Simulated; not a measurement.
# Sb2Rb2Mn2, PBE: a self-consistent calculation at fixed positions

Program: an electronic-structure code (development build), plane waves with its own PAW datasets. The cell is strained, with displaced atoms. It was generated, and needn't be a real material.

## Input

Lengths are in Å, energies in eV and positions fractional. Keys for the starting density, mixing and convergence are left out.

```yaml
crystal:
  lattice:
    - [4.856789, -0.017113, 0.001915]
    - [-0.017113, 4.793976, 0.010765]
    - [0.003425, 0.019253, 8.610644]
  atoms:
    - { symbol: Sb, position: [0.052475, 0.450583, 0.179108] }
    - { symbol: Sb, position: [0.499835, 0.940518, 0.808827] }
    - { symbol: Rb, position: [0.928596, 0.471983, 0.65802] }
    - { symbol: Rb, position: [0.430632, 0.974224, 0.313405] }
    - { symbol: Mn, position: [0.004413, 0.061982, 0.014627] }
    - { symbol: Mn, position: [0.502071, 0.50987, 0.950849] }
kpoints:
  mp_grid: { grid: [4, 4, 2], shift: [0.0, 0.5, 0.0] }
magnetization:
  spin_polarized: false
scf:
  occupations: { method: fermi_dirac, width: 0.0512 }
  lower_state_search: "off"
hamiltonian:
  pseudopotentials: { kind: paw }
  xc: pbe
basis:
  ecutwfc: 420
```

## Result

- Free energy: -27297.0606 eV per cell, -4549.5101 eV per atom (its zero depends on the PAW datasets)
- Energy extrapolated to zero smearing: -27296.9870 eV per cell
- Valence electrons: 78
- k-points at the start of the run: 16
- Spin: not polarised

Electrons near each atom are the smooth valence density's integral over a sphere (radii in Å: Sb 1.40, Rb 1.40, Mn 1.40). The spheres may overlap, only waves up to 11 Å⁻¹ are summed, and the values aren't ionic charges.

| Atom | Electrons |
|---|---|
| Sb 1 | 13.21 |
| Sb 2 | 13.19 |
| Rb 3 | 7.48 |
| Rb 4 | 7.50 |
| Mn 5 | 14.18 |
| Mn 6 | 14.16 |

Long-wave Fourier components of the smooth valence density, as the integral over the cell of the density times exp(-iG·r), in electrons:

| h k l | d, Å | Re | Im |
|---|---|---|---|
| 0 0 1 | 8.611 | 31.5 | 2.78 |
| 1 0 0 | 4.857 | -0.68 | -4.03 |
| 0 1 0 | 4.794 | -1.19 | -3.47 |
| 0 0 2 | 4.305 | -0.04 | 2.50 |
| 1 0 1 | 4.232 | -7.50 | -17.9 |
| 1 0 -1 | 4.229 | 7.98 | 13.6 |
| 0 1 1 | 4.197 | -6.15 | 0.77 |
| 0 1 -1 | 4.181 | 5.52 | -8.23 |
| 1 -1 0 | 3.424 | -4.86 | 11.5 |
| 1 1 0 | 3.400 | -5.61 | -14.3 |
| 1 0 2 | 3.223 | 5.09 | -25.9 |
| 1 0 -2 | 3.220 | 3.70 | 30.4 |
| 0 1 2 | 3.210 | -8.14 | 7.46 |
| 0 1 -2 | 3.196 | 5.83 | -16.3 |

This state isn't known to be the ground state. Spin polarisation was switched off, and a magnetic state may lie much lower.
